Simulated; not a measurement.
# Ga4Si2Mn6Dy6, PBE: a self-consistent calculation at fixed positions

Program: an electronic-structure code (development build), plane waves with its own PAW datasets. The cell is disordered. It was generated, and needn't be a real material.

## Input

Lengths are in Å, energies in eV and positions fractional. Keys for the starting density, mixing and convergence are left out.

```yaml
crystal:
  lattice:
    - [6.590749, 0.713975, -0.49503]
    - [-1.58243, 8.368491, 0.204806]
    - [0.03291, 0.880748, 6.509025]
  atoms:
    - { symbol: Ga, position: [0.364937, 0.580594, 0.03992] }
    - { symbol: Ga, position: [0.012352, 0.973863, 0.726521] }
    - { symbol: Ga, position: [0.841325, 0.231581, 0.59674] }
    - { symbol: Ga, position: [0.350381, 0.892934, 0.772958] }
    - { symbol: Si, position: [0.947542, 0.157568, 0.291228] }
    - { symbol: Si, position: [0.558296, 0.699536, 0.71131] }
    - { symbol: Mn, position: [0.474659, 0.423728, 0.68425] }
    - { symbol: Mn, position: [0.54905, 0.314374, 0.354054] }
    - { symbol: Mn, position: [0.038041, 0.573331, 0.836846] }
    - { symbol: Mn, position: [0.715722, 0.49519, 0.04598] }
    - { symbol: Mn, position: [0.246315, 0.616249, 0.460695] }
    - { symbol: Mn, position: [0.066635, 0.435121, 0.216472] }
    - { symbol: Dy, position: [0.617748, 0.977604, 0.448998] }
    - { symbol: Dy, position: [0.748689, 0.829714, 0.030037] }
    - { symbol: Dy, position: [0.145093, 0.24469, 0.905073] }
    - { symbol: Dy, position: [0.611433, 0.174461, 0.990066] }
    - { symbol: Dy, position: [0.184061, 0.92373, 0.22482] }
    - { symbol: Dy, position: [0.80484, 0.589681, 0.450523] }
kpoints:
  mp_grid: { grid: [3, 2, 3], shift: [0.0, 0.5, 0.0] }
magnetization:
  spin_polarized: false
scf:
  occupations: { method: fermi_dirac, width: 0.1167 }
  lower_state_search: "off"
hamiltonian:
  pseudopotentials: { kind: paw }
  xc: pbe
basis:
  ecutwfc: 420
```

## Result

- Free energy: -103401.3293 eV per cell, -5744.5183 eV per atom (its zero depends on the PAW datasets)
- Energy extrapolated to zero smearing: -103398.4769 eV per cell
- Valence electrons: 270
- k-points at the start of the run: 9
- Spin: not polarised

Electrons near each atom are the smooth valence density's integral over a sphere (radii in Å: Ga 1.40, Si 1.40, Mn 1.40, Dy 1.40). The spheres may overlap, only waves up to 11 Å⁻¹ are summed, and the values aren't ionic charges.

| Atom | Electrons |
|---|---|
| Ga 1 | 12.15 |
| Ga 2 | 12.13 |
| Ga 3 | 12.31 |
| Ga 4 | 12.20 |
| Si 5 | 3.49 |
| Si 6 | 3.62 |
| Mn 7 | 14.44 |
| Mn 8 | 14.31 |
| Mn 9 | 14.27 |
| Mn 10 | 14.51 |
| Mn 11 | 14.23 |
| Mn 12 | 14.50 |
| Dy 13 | 18.14 |
| Dy 14 | 18.09 |
| Dy 15 | 18.05 |
| Dy 16 | 18.05 |
| Dy 17 | 17.99 |
| Dy 18 | 18.05 |

Long-wave Fourier components of the smooth valence density, as its integral over the cell times exp(-iG·r), in electrons:

| h k l | d, Å | Re | Im |
|---|---|---|---|
| 0 1 0 | 8.394 | -18.5 | -3.82 |
| 1 0 0 | 6.620 | -2.73 | 13.2 |
| 0 0 1 | 6.484 | 15.0 | -0.80 |
| 0 1 1 | 5.553 | 7.40 | -0.10 |
| 1 -1 0 | 5.393 | -13.9 | -5.09 |
| 1 1 0 | 5.023 | 4.35 | 9.94 |
| 0 1 -1 | 4.793 | -5.46 | -11.4 |
| 1 0 -1 | 4.734 | -1.28 | -12.1 |
| 1 0 1 | 4.536 | 14.8 | -4.53 |
| 1 -1 -1 | 4.444 | 29.6 | -9.36 |
| 0 2 0 | 4.197 | 30.9 | 8.08 |
| 1 1 1 | 4.087 | -12.2 | 2.55 |
| 1 -1 1 | 3.901 | 6.40 | 13.2 |
| 1 1 -1 | 3.864 | -17.9 | -13.0 |

This state isn't known to be the ground state.
